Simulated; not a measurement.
# Fe2Cl6, r2SCAN: a self-consistent calculation at fixed positions

Program: an electronic-structure code (development build), plane waves with its own PAW datasets. The cell matches entry 9012000 of the Crystallography Open Database, at 1.004 times its volume per atom.

## Input

Lengths are in Å, energies in eV and positions fractional. Keys for the starting density, mixing and convergence are left out.

```yaml
crystal:
  lattice:
    - [3.036137, -5.258739, 0.0]
    - [-3.036137, 1.75291, 5.813634]
    - [-3.036137, -5.258739, 0.0]
  atoms:
    - { symbol: Fe, position: [0.66666, 0.99999, 0.66667] }
    - { symbol: Fe, position: [0.33334, 1.0e-05, 0.33333] }
    - { symbol: Cl, position: [0.514, 0.234, 0.564] }
    - { symbol: Cl, position: [0.798, 0.234, 0.922] }
    - { symbol: Cl, position: [0.156, 0.234, 0.28] }
    - { symbol: Cl, position: [0.486, 0.766, 0.436] }
    - { symbol: Cl, position: [0.202, 0.766, 0.078] }
    - { symbol: Cl, position: [0.844, 0.766, 0.72] }
kpoints:
  mp_grid: { grid: [4, 3, 4], shift: [0.0, 0.0, 0.0] }
magnetization:
  spin_polarized: false
scf:
  occupations: { method: fermi_dirac }
  lower_state_search: "off"
hamiltonian:
  pseudopotentials: { kind: paw }
  xc: r2scan
total_charge: 2
basis:
  ecutwfc: 500
```

## Result

- Free energy: -15483.4768 eV per cell, -1935.4346 eV per atom (its zero depends on the PAW datasets)
- Energy extrapolated to zero smearing: -15483.2231 eV per cell
- Valence electrons: 72
- k-points at the start of the run: 26
- Spin: not polarised

Electrons near each atom are the smooth valence density's integral over a sphere (radii in Å: Fe 1.40, Cl 1.28). The spheres may overlap, only waves up to 11 Å⁻¹ are summed, and the values aren't ionic charges.

| Atom | Electrons |
|---|---|
| Fe 1 | 15.30 |
| Fe 2 | 15.30 |
| Cl 3 | 5.98 |
| Cl 4 | 5.98 |
| Cl 5 | 5.98 |
| Cl 6 | 5.98 |
| Cl 7 | 5.98 |
| Cl 8 | 5.98 |

Long-wave Fourier components of the smooth valence density, as its integral over the cell times exp(-iG·r), in electrons:

| h k l | d, Å | Re | Im |
|---|---|---|---|
| 0 1 0 | 5.814 | 31.9 | 0.00 |
| 0 0 1 | 5.035 | -16.1 | 0.00 |
| 1 0 1 | 5.035 | -16.1 | 0.00 |
| 1 -1 0 | 5.035 | -16.1 | 0.00 |
| 0 1 1 | 4.503 | -14.7 | 0.00 |
| 1 0 0 | 4.503 | -14.7 | 0.00 |
| 1 -1 1 | 4.503 | -14.7 | 0.00 |
| 1 1 1 | 3.357 | -11.1 | 0.00 |
| 0 1 -1 | 3.357 | -11.1 | 0.00 |
| 1 -2 0 | 3.357 | -11.1 | 0.00 |
| 1 0 2 | 3.036 | 12.6 | 0.00 |
| 1 -1 -1 | 3.036 | 12.6 | 0.00 |
| 2 -1 1 | 3.036 | 12.6 | 0.00 |
| 1 1 0 | 2.907 | -9.72 | 0.00 |

This state isn't known to be the ground state.
